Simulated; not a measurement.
# B2TbRu3, a composed functional: a self-consistent calculation at fixed positions

Program: an electronic-structure code (development build), plane waves with its own PAW datasets. The cell is a known structure type with other elements put in, then strained and with its atoms displaced. It was generated, and needn't be a real material.

## Input

Lengths are in Å, energies in eV and positions fractional. Keys for the starting density, mixing and convergence are left out.

```yaml
crystal:
  lattice:
    - [2.756797, 4.92307, 0.014467]
    - [-2.818703, 4.958811, -0.033357]
    - [0.026065, -0.005944, 3.040742]
  atoms:
    - { symbol: B, position: [0.383278, 0.305642, 0.073932] }
    - { symbol: B, position: [0.632246, 0.62888, 0.020085] }
    - { symbol: Tb, position: [0.997522, 0.992903, 0.026749] }
    - { symbol: Ru, position: [0.452389, 0.526227, 0.392856] }
    - { symbol: Ru, position: [0.466052, 0.010745, 0.491138] }
    - { symbol: Ru, position: [0.020639, 0.506559, 0.37713] }
kpoints:
  mp_grid: { grid: [4, 4, 6], shift: [0.0, 0.5, 0.0] }
magnetization:
  spin_polarized: false
scf:
  occupations: { method: gaussian, width: 0.0151 }
  lower_state_search: "off"
hamiltonian:
  pseudopotentials: { kind: paw }
  xc:
    exchange: { pbe: { weight: 1.0, kappa: 0.82, mu: 0.2606 } }
    correlation: lda
basis:
  ecutwfc: 420
```

## Result

- Free energy: -28254.7939 eV per cell, -4709.1323 eV per atom (its zero depends on the PAW datasets)
- Energy extrapolated to zero smearing: -28254.7933 eV per cell
- Valence electrons: 73
- k-points at the start of the run: 48
- Spin: not polarised

Electrons near each atom are the smooth valence density's integral over a sphere (radii in Å: B 1.15, Tb 1.40, Ru 1.40). The spheres may overlap, only waves up to 11 Å⁻¹ are summed, and the values aren't ionic charges.

| Atom | Electrons |
|---|---|
| B 1 | 3.86 |
| B 2 | 3.28 |
| Tb 3 | 17.02 |
| Ru 4 | 16.06 |
| Ru 5 | 15.42 |
| Ru 6 | 15.44 |

Long-wave Fourier components of the smooth valence density, as its integral over the cell times exp(-iG·r), in electrons:

| h k l | d, Å | Re | Im |
|---|---|---|---|
| 1 1 0 | 4.941 | 1.38 | 2.88 |
| 0 1 0 | 4.882 | 0.03 | 2.00 |
| 1 0 0 | 4.829 | -0.19 | -7.94 |
| 0 0 1 | 3.040 | -10.1 | -16.6 |
| 1 2 0 | 2.852 | 3.91 | -0.28 |
| 2 1 0 | 2.820 | 4.60 | 3.15 |
| 1 -1 0 | 2.787 | 3.65 | 1.30 |
| 0 1 -1 | 2.600 | 12.4 | -9.65 |
| 1 1 -1 | 2.594 | 15.3 | 0.29 |
| 1 0 1 | 2.588 | 14.5 | 3.30 |
| 1 1 1 | 2.585 | 19.4 | -0.76 |
| 0 1 1 | 2.562 | 13.7 | 8.59 |
| 1 0 -1 | 2.558 | 19.6 | 6.18 |
| 2 2 0 | 2.470 | 30.6 | 2.27 |

This state isn't known to be the ground state.
